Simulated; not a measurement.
# ScCu2AuBr8, PBE: a self-consistent calculation at fixed positions

Program: an electronic-structure code (development build), plane waves with its own PAW datasets. The cell is a stack of two films. It was generated, and needn't be a real material.

## Input

Lengths are in Å, energies in eV and positions fractional. Keys for the starting density, mixing and convergence are left out.

```yaml
crystal:
  lattice:
    - [4.230959, 0.069438, -0.021192]
    - [1.754982, -3.851163, -0.016876]
    - [-0.105778, 0.043135, 21.838022]
  atoms:
    - { symbol: Sc, position: [0.947448, 0.350624, 0.103895] }
    - { symbol: Cu, position: [0.27909, 0.658867, 0.06251] }
    - { symbol: Cu, position: [0.588646, 0.000611, 0.14978] }
    - { symbol: Au, position: [0.633321, 0.020834, 0.023605] }
    - { symbol: Br, position: [0.045216, 0.659226, 0.550772] }
    - { symbol: Br, position: [0.060822, 0.659774, 0.955489] }
    - { symbol: Br, position: [0.819185, 0.870974, 0.349985] }
    - { symbol: Br, position: [0.817697, 0.90553, 0.757828] }
    - { symbol: Br, position: [0.309864, 0.399179, 0.245534] }
    - { symbol: Br, position: [0.295938, 0.339521, 0.639694] }
    - { symbol: Br, position: [0.486098, 0.180161, 0.444658] }
    - { symbol: Br, position: [0.519094, 0.176263, 0.842126] }
kpoints:
  mp_grid: { grid: [5, 5, 1], shift: [0.5, 0.5, 0.0] }
magnetization:
  spin_polarized: false
scf:
  occupations: { method: fermi_dirac }
  lower_state_search: "off"
hamiltonian:
  pseudopotentials: { kind: paw }
  xc: pbe
basis:
  ecutwfc: 420
```

## Result

- Free energy: -50800.6012 eV per cell, -4233.3834 eV per atom (its zero depends on the PAW datasets)
- Energy extrapolated to zero smearing: -50800.5501 eV per cell
- Valence electrons: 124
- k-points at the start of the run: 13
- Spin: not polarised

Electrons near each atom are the smooth valence density's integral over a sphere (radii in Å: Sc 1.40, Cu 1.40, Au 1.40, Br 1.40). The spheres may overlap, only waves up to 11 Å⁻¹ are summed, and the values aren't ionic charges.

| Atom | Electrons |
|---|---|
| Sc 1 | 9.51 |
| Cu 2 | 18.67 |
| Cu 3 | 18.27 |
| Au 4 | 17.96 |
| Br 5 | 5.92 |
| Br 6 | 6.15 |
| Br 7 | 5.86 |
| Br 8 | 6.02 |
| Br 9 | 5.92 |
| Br 10 | 5.95 |
| Br 11 | 5.84 |
| Br 12 | 6.04 |

Long-wave Fourier components of the smooth valence density, as its integral over the cell times exp(-iG·r), in electrons:

| h k l | d, Å | Re | Im |
|---|---|---|---|
| 0 0 1 | 21.837 | 45.2 | -24.7 |
| 0 0 2 | 10.918 | 24.4 | -36.2 |
| 0 0 3 | 7.279 | 2.98 | -32.5 |
| 0 0 4 | 5.459 | -5.95 | -21.6 |
| 0 0 5 | 4.367 | 2.37 | -7.77 |
| 0 1 0 | 3.879 | 16.6 | 4.43 |
| 1 0 0 | 3.879 | -18.5 | 2.71 |
| 1 0 -1 | 3.824 | -15.3 | -7.20 |
| 0 1 -1 | 3.822 | 9.45 | 14.5 |
| 0 1 1 | 3.817 | 12.0 | 1.22 |
| 1 0 1 | 3.814 | -10.5 | 13.5 |
| 1 0 -2 | 3.663 | 4.50 | -13.5 |
| 0 1 -2 | 3.660 | -4.85 | 11.2 |
| 0 1 2 | 3.651 | 0.23 | 8.89 |

This state isn't known to be the ground state.
